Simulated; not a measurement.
# TeK2Cl6, r2SCAN: a self-consistent calculation at fixed positions

Program: an electronic-structure code (development build), plane waves with its own PAW datasets. The cell is a known structure type with other elements put in, at an estimated volume. It was generated, and needn't be a real material.

## Input

Lengths are in Å, energies in eV and positions fractional. Keys for the starting density, mixing and convergence are left out.

```yaml
crystal:
  lattice:
    - [0.0, 5.136137, 5.136137]
    - [5.136137, 0.0, 5.136137]
    - [5.136137, 5.136137, 0.0]
  atoms:
    - { symbol: Te, position: [0.0, 0.0, 0.0] }
    - { symbol: K, position: [0.25, 0.25, 0.25] }
    - { symbol: K, position: [0.75, 0.75, 0.75] }
    - { symbol: Cl, position: [0.76, 0.24, 0.24] }
    - { symbol: Cl, position: [0.24, 0.76, 0.24] }
    - { symbol: Cl, position: [0.24, 0.76, 0.76] }
    - { symbol: Cl, position: [0.76, 0.24, 0.76] }
    - { symbol: Cl, position: [0.24, 0.24, 0.76] }
    - { symbol: Cl, position: [0.76, 0.76, 0.24] }
kpoints:
  mp_grid: { grid: [3, 3, 3], shift: [0.0, 0.0, 0.0] }
magnetization:
  spin_polarized: false
scf:
  occupations: { method: cold, width: 0.1274 }
  lower_state_search: "off"
hamiltonian:
  pseudopotentials: { kind: paw }
  xc: r2scan
basis:
  ecutwfc: 500
```

## Result

- Free energy: -16593.5813 eV per cell, -1843.7313 eV per atom (its zero depends on the PAW datasets)
- Energy extrapolated to zero smearing: -16593.5813 eV per cell
- Valence electrons: 76
- k-points at the start of the run: 4
- Spin: not polarised

Electrons near each atom are the smooth valence density's integral over a sphere (radii in Å: Te 1.40, K 1.40, Cl 1.28). The spheres may overlap, only waves up to 11 Å⁻¹ are summed, and the values aren't ionic charges.

| Atom | Electrons |
|---|---|
| Te 1 | 14.01 |
| K 2 | 7.77 |
| K 3 | 7.77 |
| Cl 4 | 6.24 |
| Cl 5 | 6.24 |
| Cl 6 | 6.24 |
| Cl 7 | 6.24 |
| Cl 8 | 6.24 |
| Cl 9 | 6.24 |

Long-wave Fourier components of the smooth valence density, as its integral over the cell times exp(-iG·r), in electrons:

| h k l | d, Å | Re | Im |
|---|---|---|---|
| 0 0 1 | 5.931 | 15.5 | 0.00 |
| 0 1 0 | 5.931 | 15.5 | 0.00 |
| 1 0 0 | 5.931 | 15.5 | 0.00 |
| 1 1 1 | 5.931 | 15.5 | 0.00 |
| 0 1 1 | 5.136 | 10.0 | 0.00 |
| 1 0 1 | 5.136 | 10.0 | 0.00 |
| 1 1 0 | 5.136 | 10.0 | 0.00 |
| 0 1 -1 | 3.632 | 13.5 | 0.00 |
| 1 0 -1 | 3.632 | 13.5 | 0.00 |
| 1 1 2 | 3.632 | 13.5 | 0.00 |
| 1 2 1 | 3.632 | 13.5 | 0.00 |
| 1 -1 0 | 3.632 | 13.5 | 0.00 |
| 2 1 1 | 3.632 | 13.5 | 0.00 |
| 0 1 2 | 3.097 | 8.97 | 0.00 |

This state isn't known to be the ground state.
